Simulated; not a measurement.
# Ag6S8P2, PBE: a self-consistent calculation at fixed positions

Program: an electronic-structure code (development build), plane waves with its own PAW datasets. The cell is strained, with displaced atoms. It was generated, and needn't be a real material.

## Input

Lengths are in Å, energies in eV and positions fractional. Keys for the starting density, mixing and convergence are left out.

```yaml
crystal:
  lattice:
    - [7.562498, 0.089383, -0.085055]
    - [0.080191, 6.764665, 0.023137]
    - [-0.072353, 0.021938, 6.405772]
  atoms:
    - { symbol: Ag, position: [0.500317, 0.642504, 0.372246] }
    - { symbol: Ag, position: [0.997153, 0.353857, 0.872805] }
    - { symbol: Ag, position: [0.759539, 0.198238, 0.420545] }
    - { symbol: Ag, position: [0.727043, 0.797122, 0.928255] }
    - { symbol: Ag, position: [0.226838, 0.196786, 0.424154] }
    - { symbol: Ag, position: [0.279984, 0.797987, 0.9133] }
    - { symbol: S, position: [0.791653, 0.844339, 0.305426] }
    - { symbol: S, position: [0.726078, 0.140992, 0.807973] }
    - { symbol: S, position: [0.220085, 0.842347, 0.311048] }
    - { symbol: S, position: [0.281616, 0.152174, 0.799305] }
    - { symbol: S, position: [0.007322, 0.678452, 0.722514] }
    - { symbol: S, position: [0.500458, 0.303748, 0.216144] }
    - { symbol: S, position: [0.997594, 0.419505, 0.288912] }
    - { symbol: S, position: [0.495407, 0.572318, 0.777747] }
    - { symbol: P, position: [0.991711, 0.696678, 0.403053] }
    - { symbol: P, position: [0.505101, 0.299461, 0.89187] }
kpoints:
  mp_grid: { grid: [3, 3, 3], shift: [0.5, 0.5, 0.5] }
magnetization:
  spin_polarized: false
scf:
  occupations: { method: fermi_dirac }
  lower_state_search: "off"
hamiltonian:
  pseudopotentials: { kind: paw }
  xc: pbe
basis:
  ecutwfc: 420
```

## Result

- Free energy: -54273.2162 eV per cell, -3392.0760 eV per atom (its zero depends on the PAW datasets)
- Energy extrapolated to zero smearing: -54273.2162 eV per cell
- Valence electrons: 172
- k-points at the start of the run: 14
- Spin: not polarised

Electrons near each atom are the smooth valence density's integral over a sphere (radii in Å: Ag 1.40, S 1.32, P 1.39). The spheres may overlap, only waves up to 11 Å⁻¹ are summed, and the values aren't ionic charges.

| Atom | Electrons |
|---|---|
| Ag 1 | 18.02 |
| Ag 2 | 18.06 |
| Ag 3 | 18.13 |
| Ag 4 | 18.10 |
| Ag 5 | 18.15 |
| Ag 6 | 18.12 |
| S 7 | 5.73 |
| S 8 | 5.55 |
| S 9 | 5.49 |
| S 10 | 5.55 |
| S 11 | 5.58 |
| S 12 | 5.55 |
| S 13 | 5.59 |
| S 14 | 5.64 |
| P 15 | 5.84 |
| P 16 | 5.63 |

Long-wave Fourier components of the smooth valence density, as the integral over the cell of the density times exp(-iG·r), in electrons:

| h k l | d, Å | Re | Im |
|---|---|---|---|
| 1 0 0 | 7.559 | -1.70 | 0.60 |
| 0 1 0 | 6.763 | -3.66 | -0.02 |
| 0 0 1 | 6.404 | -0.75 | 0.63 |
| 1 1 0 | 5.101 | -0.07 | -20.5 |
| 1 -1 0 | 4.982 | -0.90 | 20.4 |
| 1 0 -1 | 4.942 | 2.94 | -10.5 |
| 1 0 1 | 4.833 | 6.80 | 13.2 |
| 0 1 1 | 4.667 | -5.91 | 25.1 |
| 0 1 -1 | 4.633 | 5.28 | 25.6 |
| 1 1 -1 | 4.009 | -14.0 | 9.16 |
| 1 -1 -1 | 3.971 | -10.6 | 14.4 |
| 1 1 1 | 3.971 | -11.2 | -11.5 |
| 1 -1 1 | 3.894 | -12.7 | -10.1 |
| 2 0 0 | 3.780 | -20.8 | 0.13 |

This state isn't known to be the ground state.
